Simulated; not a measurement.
# C3BOH5, PBE: a self-consistent calculation at fixed positions

Program: an electronic-structure code (development build), plane waves with its own PAW datasets. The system is an isolated atom, molecule or cluster in a periodic box.

## Input

Lengths are in Å, energies in eV and positions fractional. Keys for the starting density, mixing and convergence are left out.

```yaml
crystal:
  lattice:
    - [14.76601, 0.0, 0.0]
    - [0.0, 16.784746, 0.0]
    - [0.0, 0.0, 13.243299]
  atoms:
    - { symbol: C, position: [0.45288234, 0.617069065, 0.546509053] }
    - { symbol: C, position: [0.485173588, 0.560897145, 0.511704668] }
    - { symbol: B, position: [0.538711191, 0.485320127, 0.457484037] }
    - { symbol: O, position: [0.480410918, 0.417727067, 0.421611582] }
    - { symbol: C, position: [0.419709566, 0.38529397, 0.506921297] }
    - { symbol: H, position: [0.404422061, 0.667345089, 0.568436726] }
    - { symbol: H, position: [0.621866156, 0.477325162, 0.471699281] }
    - { symbol: H, position: [0.378133844, 0.432185541, 0.527933772] }
    - { symbol: H, position: [0.390629942, 0.332654911, 0.484981015] }
    - { symbol: H, position: [0.474274311, 0.369226071, 0.578388418] }
kpoints:
  mp_grid: { grid: [1, 1, 1], shift: [0.0, 0.0, 0.0] }
magnetization:
  spin_polarized: false
scf:
  occupations: { method: gaussian, width: 0.0377 }
  lower_state_search: "off"
hamiltonian:
  pseudopotentials: { kind: paw }
  xc: pbe
basis:
  ecutwfc: 420
```

## Result

- Free energy: -1551.9572 eV per cell, -155.1957 eV per atom (its zero depends on the PAW datasets)
- Energy extrapolated to zero smearing: -1551.9572 eV per cell
- Valence electrons: 26
- k-points at the start of the run: 1
- Spin: not polarised

Electrons near each atom are the smooth valence density's integral over a sphere (radii in Å: C 1.06, B 1.15, O 0.95, H 0.66). The spheres may overlap, only waves up to 11 Å⁻¹ are summed, and the values aren't ionic charges.

| Atom | Electrons |
|---|---|
| C 1 | 4.56 |
| C 2 | 4.56 |
| B 3 | 3.31 |
| O 4 | 5.76 |
| C 5 | 4.45 |
| H 6 | 0.76 |
| H 7 | 0.74 |
| H 8 | 0.95 |
| H 9 | 0.96 |
| H 10 | 0.70 |

Long-wave Fourier components of the smooth valence density, as its integral over the cell times exp(-iG·r), in electrons:

| h k l | d, Å | Re | Im |
|---|---|---|---|
| 0 1 0 | 16.785 | -21.1 | -2.97 |
| 1 0 0 | 14.766 | -23.7 | -4.67 |
| 0 0 1 | 13.243 | -24.0 | -1.30 |
| 1 1 0 | 11.086 | 18.4 | 5.63 |
| 1 -1 0 | 11.086 | 20.4 | 0.63 |
| 0 1 1 | 10.397 | 17.3 | 4.16 |
| 0 1 -1 | 10.397 | 21.8 | 1.10 |
| 1 0 1 | 9.859 | 22.6 | 5.72 |
| 1 0 -1 | 9.859 | 21.2 | 3.03 |
| 1 1 1 | 8.501 | -15.2 | -6.23 |
| 1 1 -1 | 8.501 | -18.5 | -3.96 |
| 1 -1 1 | 8.501 | -21.5 | -2.69 |
| 1 -1 -1 | 8.501 | -16.2 | 1.18 |
| 0 2 0 | 8.392 | 9.70 | 4.73 |

This state isn't known to be the ground state.
